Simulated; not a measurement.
# Pb2O2Yb6, a composed functional: a self-consistent calculation at fixed positions

Program: an electronic-structure code (development build), plane waves with its own PAW datasets. The cell is a slab in vacuum. It was generated, and needn't be a real material.

## Input

Lengths are in Å, energies in eV and positions fractional. Keys for the starting density, mixing and convergence are left out.

```yaml
crystal:
  lattice:
    - [6.628553, 0.0, 0.0]
    - [-0.019321, -4.679328, 0.0]
    - [0.0, 0.0, 22.18579122]
  atoms:
    - { symbol: Pb, position: [0.593796, 0.895774, 0.45467602] }
    - { symbol: Pb, position: [0.131083, 0.999396, 0.60796574] }
    - { symbol: O, position: [0.120215, 0.543992, 0.47424836] }
    - { symbol: O, position: [0.61218, 0.481111, 0.6168719] }
    - { symbol: Yb, position: [0.145216, 0.944533, 0.45950258], spin: 1.0 }
    - { symbol: Yb, position: [0.606862, 0.958968, 0.60840638], spin: 1.0 }
    - { symbol: Yb, position: [0.858777, 0.499718, 0.38702374], spin: 1.0 }
    - { symbol: Yb, position: [0.386336, 0.497118, 0.5323365], spin: 1.0 }
    - { symbol: Yb, position: [0.369539, 0.489886, 0.3831281], spin: 1.0 }
    - { symbol: Yb, position: [0.851132, 0.532154, 0.53370122], spin: 1.0 }
kpoints:
  mp_grid: { grid: [3, 4, 1], shift: [0.0, 0.0, 0.0] }
magnetization:
  spin_polarized: true
scf:
  occupations: { method: fermi_dirac, width: 0.1313 }
hamiltonian:
  pseudopotentials: { kind: paw }
  xc: { exchange: { b88: 0.39, slater: 0.61 }, correlation: pbe }
efield:
  axis: 3
  dipole_correction: true
basis:
  ecutwfc: 420
```

## Result

- Free energy: -106164.7088 eV per cell, -10616.4709 eV per atom (its zero depends on the PAW datasets)
- Energy extrapolated to zero smearing: -106164.2391 eV per cell
- Valence electrons: 184
- k-points at the start of the run: 7
- Spin: collinear, with every site's spin moment under 0.01 μB

Electrons near each atom are the smooth valence density's integral over a sphere (radii in Å: Pb 1.40, O 0.95, Yb 1.40). The spheres may overlap, only waves up to 11 Å⁻¹ are summed, and the values aren't ionic charges.

| Atom | Electrons |
|---|---|
| Pb 1 | 12.34 |
| Pb 2 | 12.08 |
| O 3 | 5.77 |
| O 4 | 5.56 |
| Yb 5 | 22.55 |
| Yb 6 | 22.09 |
| Yb 7 | 22.07 |
| Yb 8 | 22.27 |
| Yb 9 | 22.11 |
| Yb 10 | 22.20 |

Long-wave Fourier components of the smooth valence density, as its integral over the cell times exp(-iG·r), in electrons:

| h k l | d, Å | Re | Im |
|---|---|---|---|
| 0 0 1 | 22.186 | -158 | -4.77 |
| 0 0 2 | 11.093 | 93.5 | 6.01 |
| 0 0 3 | 7.395 | -21.5 | -2.74 |
| 1 0 0 | 6.628 | -10.3 | -1.94 |
| 1 0 1 | 6.351 | -2.13 | -5.65 |
| 1 0 -1 | 6.351 | 15.7 | 12.8 |
| 1 0 2 | 5.690 | 16.7 | 7.37 |
| 1 0 -2 | 5.690 | -12.7 | -22.8 |
| 0 0 4 | 5.546 | -27.1 | -3.14 |
| 1 0 3 | 4.936 | -27.2 | -3.40 |
| 1 0 -3 | 4.936 | 4.71 | 28.2 |
| 0 1 0 | 4.679 | -32.8 | 21.7 |
| 0 1 1 | 4.579 | 27.5 | 6.19 |
| 0 1 -1 | 4.579 | 28.7 | -46.9 |

This state isn't known to be the ground state.
